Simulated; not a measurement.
# Zn2AgAu, PBE: a self-consistent calculation at fixed positions

Program: an electronic-structure code (development build), plane waves with its own PAW datasets. The cell is strained, with displaced atoms. It was generated, and needn't be a real material.

## Input

Lengths are in Å, energies in eV and positions fractional. Keys for the starting density, mixing and convergence are left out.

```yaml
crystal:
  lattice:
    - [-0.026369, 3.39067, 3.319084]
    - [3.225389, 0.118375, 3.17434]
    - [3.133826, 3.154363, 0.209938]
  atoms:
    - { symbol: Zn, position: [0.255099, 0.243604, 0.270336] }
    - { symbol: Zn, position: [0.750356, 0.7548, 0.722903] }
    - { symbol: Ag, position: [0.98451, 0.029197, 0.008037] }
    - { symbol: Au, position: [0.498667, 0.491986, 0.499954] }
kpoints:
  mp_grid: { grid: [5, 5, 5], shift: [0.0, 0.0, 0.0] }
magnetization:
  spin_polarized: false
scf:
  occupations: { method: fermi_dirac }
  lower_state_search: "off"
hamiltonian:
  pseudopotentials: { kind: paw }
  xc: pbe
basis:
  ecutwfc: 420
```

## Result

- Free energy: -27378.3226 eV per cell, -6844.5806 eV per atom (its zero depends on the PAW datasets)
- Energy extrapolated to zero smearing: -27378.3049 eV per cell
- Valence electrons: 62
- k-points at the start of the run: 63
- Spin: not polarised

Electrons near each atom are the smooth valence density's integral over a sphere (radii in Å: Zn 1.40, Ag 1.40, Au 1.40). The spheres may overlap, only waves up to 11 Å⁻¹ are summed, and the values aren't ionic charges.

| Atom | Electrons |
|---|---|
| Zn 1 | 11.28 |
| Zn 2 | 11.33 |
| Ag 3 | 18.16 |
| Au 4 | 17.89 |

Long-wave Fourier components of the smooth valence density, as its integral over the cell times exp(-iG·r), in electrons:

| h k l | d, Å | Re | Im |
|---|---|---|---|
| 1 0 0 | 3.826 | 0.28 | 1.31 |
| 1 1 1 | 3.788 | 2.95 | -2.78 |
| 0 1 0 | 3.601 | 1.13 | -3.26 |
| 0 0 1 | 3.465 | -1.98 | -0.76 |
| 1 0 1 | 3.196 | 8.33 | 0.66 |
| 0 1 1 | 3.191 | 7.84 | -2.90 |
| 1 1 0 | 3.127 | 7.83 | -0.20 |
| 2 1 1 | 2.372 | 33.6 | 0.09 |
| 1 -1 0 | 2.303 | 32.4 | 2.07 |
| 1 2 1 | 2.260 | 31.6 | -1.93 |
| 1 1 2 | 2.216 | 30.8 | -0.87 |
| 1 0 -1 | 2.207 | 31.1 | 0.93 |
| 0 1 -1 | 2.120 | 29.7 | -1.02 |
| 2 0 1 | 2.004 | 3.53 | 1.05 |

This state isn't known to be the ground state.
